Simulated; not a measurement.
# K2CoI6, PBE: a self-consistent calculation at fixed positions

Program: an electronic-structure code (development build), plane waves with its own PAW datasets. The cell is a known structure type with other elements put in, then strained and with its atoms displaced. It was generated, and needn't be a real material.

## Input

Lengths are in Å, energies in eV and positions fractional. Keys for the starting density, mixing and convergence are left out.

```yaml
crystal:
  lattice:
    - [-0.104633, 5.451992, 5.574859]
    - [5.359536, 0.021179, 5.449047]
    - [5.483287, 5.44993, -0.102572]
  atoms:
    - { symbol: K, position: [0.264538, 0.283906, 0.199636] }
    - { symbol: K, position: [0.760353, 0.75554, 0.735463] }
    - { symbol: Co, position: [0.007076, 0.987096, 0.002043] }
    - { symbol: I, position: [0.719943, 0.29041, 0.213761] }
    - { symbol: I, position: [0.243209, 0.761396, 0.255946] }
    - { symbol: I, position: [0.236741, 0.752464, 0.762085] }
    - { symbol: I, position: [0.771623, 0.247999, 0.777263] }
    - { symbol: I, position: [0.212055, 0.267126, 0.772439] }
    - { symbol: I, position: [0.760615, 0.752702, 0.221965] }
kpoints:
  mp_grid: { grid: [3, 3, 3], shift: [0.0, 0.5, 0.5] }
magnetization:
  spin_polarized: false
scf:
  occupations: { method: fermi_dirac }
  lower_state_search: "off"
hamiltonian:
  pseudopotentials: { kind: paw }
  xc: pbe
basis:
  ecutwfc: 420
```

## Result

- Free energy: -53284.5899 eV per cell, -5920.5100 eV per atom (its zero depends on the PAW datasets)
- Energy extrapolated to zero smearing: -53284.4565 eV per cell
- Valence electrons: 137
- k-points at the start of the run: 14
- Spin: not polarised

Electrons near each atom are the smooth valence density's integral over a sphere (radii in Å: K 1.40, Co 1.39, I 1.40). The spheres may overlap, only waves up to 11 Å⁻¹ are summed, and the values aren't ionic charges.

| Atom | Electrons |
|---|---|
| K 1 | 7.80 |
| K 2 | 7.79 |
| Co 3 | 16.49 |
| I 4 | 15.03 |
| I 5 | 15.07 |
| I 6 | 15.09 |
| I 7 | 15.10 |
| I 8 | 15.07 |
| I 9 | 15.07 |

Long-wave Fourier components of the smooth valence density, as its integral over the cell times exp(-iG·r), in electrons:

| h k l | d, Å | Re | Im |
|---|---|---|---|
| 1 0 0 | 6.428 | 21.2 | -0.66 |
| 0 0 1 | 6.426 | 28.6 | 0.34 |
| 1 1 1 | 6.270 | 19.8 | -0.12 |
| 0 1 0 | 6.237 | 10.7 | 1.97 |
| 1 1 0 | 5.560 | 29.8 | 0.66 |
| 0 1 1 | 5.470 | 28.6 | -3.48 |
| 1 0 1 | 5.440 | 28.9 | 10.4 |
| 1 0 -1 | 3.982 | 2.29 | -5.56 |
| 2 1 1 | 3.897 | 2.17 | 6.17 |
| 0 1 -1 | 3.880 | -0.35 | -7.27 |
| 1 1 2 | 3.864 | 2.98 | 7.13 |
| 1 -1 0 | 3.850 | 2.13 | -3.76 |
| 1 2 1 | 3.821 | 0.92 | -3.08 |
| 2 1 0 | 3.382 | 12.1 | -1.46 |

This state isn't known to be the ground state.
